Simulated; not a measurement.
# Fe2O2Cl2, PBE0: a self-consistent calculation at fixed positions

Program: an electronic-structure code (development build), plane waves with its own PAW datasets. The cell is strained, with displaced atoms. It was generated, and needn't be a real material.

## Input

Lengths are in Å, energies in eV and positions fractional. Keys for the starting density, mixing and convergence are left out.

```yaml
crystal:
  lattice:
    - [3.964449, -0.052001, -0.045448]
    - [-0.045761, 3.424061, -0.059519]
    - [-0.092714, -0.137977, 7.64667]
  atoms:
    - { symbol: Fe, position: [0.996117, 0.512489, 0.091927], spin: 4.0 }
    - { symbol: Fe, position: [0.497429, 0.000101, 0.902038], spin: 4.0 }
    - { symbol: O, position: [0.986298, 0.995618, 0.91953] }
    - { symbol: O, position: [0.504855, 0.492329, 0.083131] }
    - { symbol: Cl, position: [0.005264, 0.012098, 0.307216] }
    - { symbol: Cl, position: [0.496739, 0.508753, 0.697242] }
kpoints:
  mp_grid: { grid: [5, 5, 3], shift: [0, 0, 0] }
magnetization:
  spin_polarized: true
scf:
  occupations: { method: fermi_dirac }
hamiltonian:
  pseudopotentials: { kind: paw }
  xc: pbe0
basis:
  ecutwfc: 420
```

## Result

- Free energy: -12256.3996 eV per cell, -2042.7333 eV per atom (its zero depends on the PAW datasets)
- Energy extrapolated to zero smearing: -12256.3996 eV per cell
- Valence electrons: 58
- k-points at the start of the run: 38
- Spin: collinear
- Total spin moment of the cell: about 10.0 μB

Electrons near each atom are the smooth valence density's integral over a sphere (radii in Å: Fe 1.40, O 0.95, Cl 1.28). The spheres may overlap, only waves up to 11 Å⁻¹ are summed, and the values aren't ionic charges. The spin moments are the program's own, from other spheres that don't overlap.

| Atom | Electrons | Spin moment, μB |
|---|---|---|
| Fe 1 | 15.43 | 3.95 |
| Fe 2 | 15.48 | 3.93 |
| O 3 | 5.73 | 0.42 |
| O 4 | 5.71 | 0.44 |
| Cl 5 | 6.27 | 0.21 |
| Cl 6 | 6.30 | 0.20 |

Long-wave Fourier components of the smooth valence density, as its integral over the cell times exp(-iG·r), in electrons:

| h k l | d, Å | Re | Im |
|---|---|---|---|
| 0 0 1 | 7.641 | 30.2 | 0.41 |
| 1 0 0 | 3.962 | -0.02 | 0.47 |
| 0 0 2 | 3.821 | 7.22 | 0.48 |
| 1 0 -1 | 3.553 | 0.07 | 17.4 |
| 1 0 1 | 3.483 | 0.25 | -15.8 |
| 0 1 0 | 3.421 | 0.04 | 0.75 |
| 0 1 -1 | 3.165 | -0.12 | -9.53 |
| 0 1 1 | 3.082 | -0.41 | 10.9 |
| 1 0 -2 | 2.784 | 0.76 | 9.14 |
| 1 0 2 | 2.718 | 1.19 | -8.27 |
| 1 -1 0 | 2.625 | -6.63 | -0.97 |
| 0 1 -2 | 2.596 | -1.19 | -29.0 |
| 1 1 0 | 2.556 | -6.83 | 0.53 |
| 0 0 3 | 2.547 | 0.35 | -0.45 |

This state isn't known to be the ground state. A hybrid can settle in a wrong state on a partly filled d or f shell, so these values are doubtful.
